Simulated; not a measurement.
# Hg2P2O8Li2, r2SCAN: a self-consistent calculation at fixed positions

Program: an electronic-structure code (development build), plane waves with its own PAW datasets. The cell is strained, with displaced atoms. It was generated, and needn't be a real material.

## Input

Lengths are in Å, energies in eV and positions fractional. Keys for the starting density, mixing and convergence are left out.

```yaml
crystal:
  lattice:
    - [4.747574, -0.00496, 0.007016]
    - [-0.00496, 4.67167, 0.009246]
    - [0.012294, 0.016202, 8.373584]
  atoms:
    - { symbol: Hg, position: [0.506838, 0.998821, 0.155481] }
    - { symbol: Hg, position: [0.002457, 0.51124, 0.842637] }
    - { symbol: P, position: [0.985525, 0.515909, 0.255991] }
    - { symbol: P, position: [0.504882, 0.990899, 0.737984] }
    - { symbol: O, position: [0.185188, 0.316564, 0.128045] }
    - { symbol: O, position: [0.322537, 0.810404, 0.865033] }
    - { symbol: O, position: [0.817454, 0.682549, 0.139111] }
    - { symbol: O, position: [0.691169, 0.175653, 0.85564] }
    - { symbol: O, position: [0.208284, 0.687737, 0.384508] }
    - { symbol: O, position: [0.694929, 0.798781, 0.631463] }
    - { symbol: O, position: [0.810416, 0.297558, 0.362045] }
    - { symbol: O, position: [0.318265, 0.19412, 0.632922] }
    - { symbol: Li, position: [0.502865, 0.491256, 0.49574] }
    - { symbol: Li, position: [0.98821, 0.003413, 0.496974] }
kpoints:
  mp_grid: { grid: [4, 4, 2], shift: [0.0, 0.0, 0.5] }
magnetization:
  spin_polarized: false
scf:
  occupations: { method: fermi_dirac, width: 0.1126 }
  lower_state_search: "off"
hamiltonian:
  pseudopotentials: { kind: paw }
  xc: r2scan
basis:
  ecutwfc: 500
```

## Result

- Free energy: -34137.8410 eV per cell, -2438.4172 eV per atom (its zero depends on the PAW datasets)
- Energy extrapolated to zero smearing: -34137.8410 eV per cell
- Valence electrons: 104
- k-points at the start of the run: 16
- Spin: not polarised

Electrons near each atom are the smooth valence density's integral over a sphere (radii in Å: Hg 1.40, P 1.39, O 0.95, Li 1.40). The spheres may overlap, only waves up to 11 Å⁻¹ are summed, and the values aren't ionic charges.

| Atom | Electrons |
|---|---|
| Hg 1 | 18.42 |
| Hg 2 | 18.44 |
| P 3 | 8.35 |
| P 4 | 8.97 |
| O 5 | 5.72 |
| O 6 | 5.83 |
| O 7 | 5.95 |
| O 8 | 5.84 |
| O 9 | 5.72 |
| O 10 | 5.88 |
| O 11 | 5.85 |
| O 12 | 5.86 |
| Li 13 | 3.38 |
| Li 14 | 3.21 |

Long-wave Fourier components of the smooth valence density, as its integral over the cell times exp(-iG·r), in electrons:

| h k l | d, Å | Re | Im |
|---|---|---|---|
| 0 0 1 | 8.373 | 13.9 | 0.62 |
| 1 0 0 | 4.748 | -0.69 | 1.04 |
| 0 1 0 | 4.672 | -0.09 | 1.54 |
| 0 0 2 | 4.187 | -16.7 | -0.28 |
| 1 0 1 | 4.135 | 1.47 | 8.79 |
| 1 0 -1 | 4.125 | -0.49 | -8.47 |
| 0 1 1 | 4.087 | -0.92 | -8.36 |
| 0 1 -1 | 4.073 | 1.27 | 9.10 |
| 1 -1 0 | 3.333 | -31.9 | 1.10 |
| 1 1 0 | 3.326 | -31.6 | 1.94 |
| 1 0 2 | 3.145 | 1.03 | 20.8 |
| 1 0 -2 | 3.135 | -0.72 | -25.6 |
| 0 1 2 | 3.124 | -1.14 | -22.3 |
| 0 1 -2 | 3.112 | 0.55 | 23.1 |

This state isn't known to be the ground state.
